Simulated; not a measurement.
# Ru3B2Ce, PBE with spin-orbit coupling: a self-consistent calculation at fixed positions

Program: an electronic-structure code (development build), plane waves with its own PAW datasets. The cell is strained, with displaced atoms. It was generated, and needn't be a real material.

## Input

Lengths are in Å, energies in eV and positions fractional. Keys for the starting density, mixing and convergence are left out.

```yaml
crystal:
  lattice:
    - [5.41651341, -0.00214307, -0.00104675]
    - [-2.71011266, 4.69173181, 0.0045233]
    - [-0.00056646, 0.00249947, 2.93525085]
  atoms:
    - { symbol: Ru, position: [0.48372486, 0.02167517, 0.48078885] }
    - { symbol: Ru, position: [0.48795375, 0.49641184, 0.53267028] }
    - { symbol: Ru, position: [0.02262667, 0.51330639, 0.5233369] }
    - { symbol: B, position: [0.3195602, 0.64581075, 0.00295468] }
    - { symbol: B, position: [0.64235579, 0.32583654, 0.98843862] }
    - { symbol: Ce, position: [0.9962458, 0.99548294, 0.04609753] }
kpoints:
  mp_grid: { grid: [4, 4, 6], shift: [0.0, 0.0, 0.0] }
magnetization:
  noncollinear: true
  spin_orbit: true
scf:
  occupations: { method: fermi_dirac }
hamiltonian:
  pseudopotentials: { kind: paw_fr }
  xc: pbe
basis:
  ecutwfc: 420
```

## Result

- Free energy: -24536.1267 eV per cell, -4089.3545 eV per atom (its zero depends on the PAW datasets)
- Energy extrapolated to zero smearing: -24536.0518 eV per cell
- Valence electrons: 66
- k-points at the start of the run: 52
- Spin: spinor wavefunctions, with every site's spin moment under 0.01 μB

Electrons near each atom are the smooth valence density's integral over a sphere (radii in Å: Ru 1.40, B 1.15, Ce 1.40). The spheres may overlap, only waves up to 11 Å⁻¹ are summed, and the values aren't ionic charges.

| Atom | Electrons |
|---|---|
| Ru 1 | 15.75 |
| Ru 2 | 15.87 |
| Ru 3 | 15.76 |
| B 4 | 3.51 |
| B 5 | 3.43 |
| Ce 6 | 9.61 |

Long-wave Fourier components of the smooth valence density, as its integral over the cell times exp(-iG·r), in electrons:

| h k l | d, Å | Re | Im |
|---|---|---|---|
| 1 -1 0 | 4.692 | -6.50 | -1.71 |
| 0 1 0 | 4.691 | -7.38 | -0.96 |
| 1 0 0 | 4.689 | -7.29 | -4.23 |
| 0 0 1 | 2.935 | -21.1 | 1.01 |
| 1 -2 0 | 2.709 | -2.18 | -3.58 |
| 2 -1 0 | 2.708 | -3.07 | 3.99 |
| 1 1 0 | 2.707 | -2.67 | 3.88 |
| 0 1 1 | 2.490 | 9.56 | -4.09 |
| 1 -1 -1 | 2.490 | 10.1 | 0.47 |
| 1 0 1 | 2.489 | 9.82 | 2.01 |
| 1 0 -1 | 2.487 | 9.55 | 2.90 |
| 1 -1 1 | 2.487 | 9.47 | 1.45 |
| 0 1 -1 | 2.486 | 9.72 | 5.25 |
| 2 -2 0 | 2.346 | 22.5 | 3.17 |

This state isn't known to be the ground state. An open f shell has many self-consistent states, and a run often ends in a higher one.
